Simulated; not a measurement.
# C3ONH7, r2SCAN: a self-consistent calculation at fixed positions

Program: an electronic-structure code (development build), plane waves with its own PAW datasets. The system is an isolated atom, molecule or cluster in a periodic box.

## Input

Lengths are in Å, energies in eV and positions fractional. Keys for the starting density, mixing and convergence are left out.

```yaml
crystal:
  lattice:
    - [15.827853, 0.0, 0.0]
    - [0.0, 14.52017, 0.0]
    - [0.0, 0.0, 15.439903]
  atoms:
    - { symbol: C, position: [0.566790422, 0.531011204, 0.457744861] }
    - { symbol: C, position: [0.573341779, 0.463846457, 0.537519133] }
    - { symbol: O, position: [0.510765887, 0.49061548, 0.614269764] }
    - { symbol: C, position: [0.479331163, 0.512388295, 0.407418472] }
    - { symbol: "N", position: [0.422498957, 0.558132187, 0.424303988] }
    - { symbol: H, position: [0.558210076, 0.602757193, 0.485015335] }
    - { symbol: H, position: [0.615160302, 0.530909026, 0.417193915] }
    - { symbol: H, position: [0.560546199, 0.397242807, 0.511411303] }
    - { symbol: H, position: [0.635577023, 0.468005762, 0.554977625] }
    - { symbol: H, position: [0.535342155, 0.551700514, 0.626420389] }
    - { symbol: H, position: [0.479272245, 0.448732323, 0.373579611] }
    - { symbol: H, position: [0.364422977, 0.545292579, 0.380897007] }
kpoints:
  mp_grid: { grid: [1, 1, 1], shift: [0.0, 0.0, 0.0] }
magnetization:
  spin_polarized: false
scf:
  occupations: { method: fixed }
  lower_state_search: "off"
hamiltonian:
  pseudopotentials: { kind: paw }
  xc: r2scan
basis:
  ecutwfc: 500
```

## Result

- Free energy: -1817.5675 eV per cell, -151.4640 eV per atom (its zero depends on the PAW datasets)
- Valence electrons: 30
- k-points at the start of the run: 1
- Spin: not polarised

Electrons near each atom are the smooth valence density's integral over a sphere (radii in Å: C 1.06, O 0.95, N 1.02, H 0.66). The spheres may overlap, only waves up to 11 Å⁻¹ are summed, and the values aren't ionic charges.

| Atom | Electrons |
|---|---|
| C 1 | 4.60 |
| C 2 | 4.50 |
| O 3 | 5.80 |
| C 4 | 5.18 |
| N 5 | 5.55 |
| H 6 | 0.83 |
| H 7 | 1.02 |
| H 8 | 0.92 |
| H 9 | 0.98 |
| H 10 | 1.02 |
| H 11 | 0.92 |
| H 12 | 0.76 |

Long-wave Fourier components of the smooth valence density, as its integral over the cell times exp(-iG·r), in electrons:

| h k l | d, Å | Re | Im |
|---|---|---|---|
| 1 0 0 | 15.828 | -27.1 | 2.24 |
| 0 0 1 | 15.440 | -25.5 | -1.32 |
| 0 1 0 | 14.520 | -28.3 | 1.88 |
| 1 0 1 | 11.052 | 20.8 | -1.53 |
| 1 0 -1 | 11.052 | 25.1 | -3.18 |
| 1 1 0 | 10.700 | 26.7 | -3.75 |
| 1 -1 0 | 10.700 | 24.4 | -0.55 |
| 0 1 1 | 10.578 | 25.7 | -0.57 |
| 0 1 -1 | 10.578 | 22.3 | -2.73 |
| 1 1 1 | 8.794 | -22.1 | 2.84 |
| 1 1 -1 | 8.794 | -23.2 | 4.49 |
| 1 -1 1 | 8.794 | -17.2 | 0.41 |
| 1 -1 -1 | 8.794 | -24.1 | 1.25 |
| 2 0 0 | 7.914 | 19.7 | -3.73 |

This state isn't known to be the ground state.
